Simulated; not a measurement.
# Cr2Te2, r2SCAN: a self-consistent calculation at fixed positions

Program: an electronic-structure code (development build), plane waves with its own PAW datasets. The cell is a known structure type with other elements put in, at an estimated volume. It was generated, and needn't be a real material.

## Input

Lengths are in Å, energies in eV and positions fractional. Keys for the starting density, mixing and convergence are left out.

```yaml
crystal:
  lattice:
    - [2.89067681, 2.89067681, 0.0]
    - [-2.89067681, 2.89067681, 0.0]
    - [0.0, 0.0, 5.78135362]
  atoms:
    - { symbol: Cr, position: [0.0, 0.0, 0.0], spin: 4.0 }
    - { symbol: Cr, position: [0.5, 0.5, 0.5], spin: 4.0 }
    - { symbol: Te, position: [0.0, 0.0, 0.5] }
    - { symbol: Te, position: [0.5, 0.5, 0.0] }
kpoints:
  mp_grid: { grid: [5, 5, 3], shift: [0.5, 0.5, 0.0] }
magnetization:
  spin_polarized: true
scf:
  occupations: { method: fermi_dirac, width: 0.0115 }
hamiltonian:
  pseudopotentials: { kind: paw }
  xc: r2scan
basis:
  ecutwfc: 500
```

## Result

- Free energy: -20756.5310 eV per cell, -5189.1328 eV per atom (its zero depends on the PAW datasets)
- Energy extrapolated to zero smearing: -20756.5300 eV per cell
- Valence electrons: 60
- k-points at the start of the run: 12
- Spin: collinear
- Total spin moment of the cell: about 8.0 μB

Electrons near each atom are the smooth valence density's integral over a sphere (radii in Å: Cr 1.40, Te 1.40). The spheres may overlap, only waves up to 11 Å⁻¹ are summed, and the values aren't ionic charges. The spin moments are the program's own, from other spheres that don't overlap.

| Atom | Electrons | Spin moment, μB |
|---|---|---|
| Cr 1 | 12.92 | 3.88 |
| Cr 2 | 12.92 | 3.88 |
| Te 3 | 14.22 | -0.17 |
| Te 4 | 14.22 | -0.17 |

Long-wave Fourier components of the smooth valence density, as the integral over the cell of the density times exp(-iG·r), in electrons:

| h k l | d, Å | Re | Im |
|---|---|---|---|
| 0 1 1 | 3.338 | -0.55 | 0.00 |
| 0 1 -1 | 3.338 | -0.55 | 0.00 |
| 1 0 1 | 3.338 | -0.55 | 0.00 |
| 1 0 -1 | 3.338 | -0.55 | 0.00 |
| 0 0 2 | 2.891 | 36.5 | 0.00 |
| 1 1 0 | 2.891 | 36.5 | 0.00 |
| 1 -1 0 | 2.891 | 36.5 | 0.00 |
| 0 2 0 | 2.044 | 26.0 | 0.00 |
| 1 1 2 | 2.044 | 26.0 | 0.00 |
| 1 1 -2 | 2.044 | 26.0 | 0.00 |
| 1 -1 2 | 2.044 | 26.0 | 0.00 |
| 1 -1 -2 | 2.044 | 26.0 | 0.00 |
| 2 0 0 | 2.044 | 26.0 | 0.00 |
| 0 1 3 | 1.743 | 1.74 | 0.00 |

This state isn't known to be the ground state.
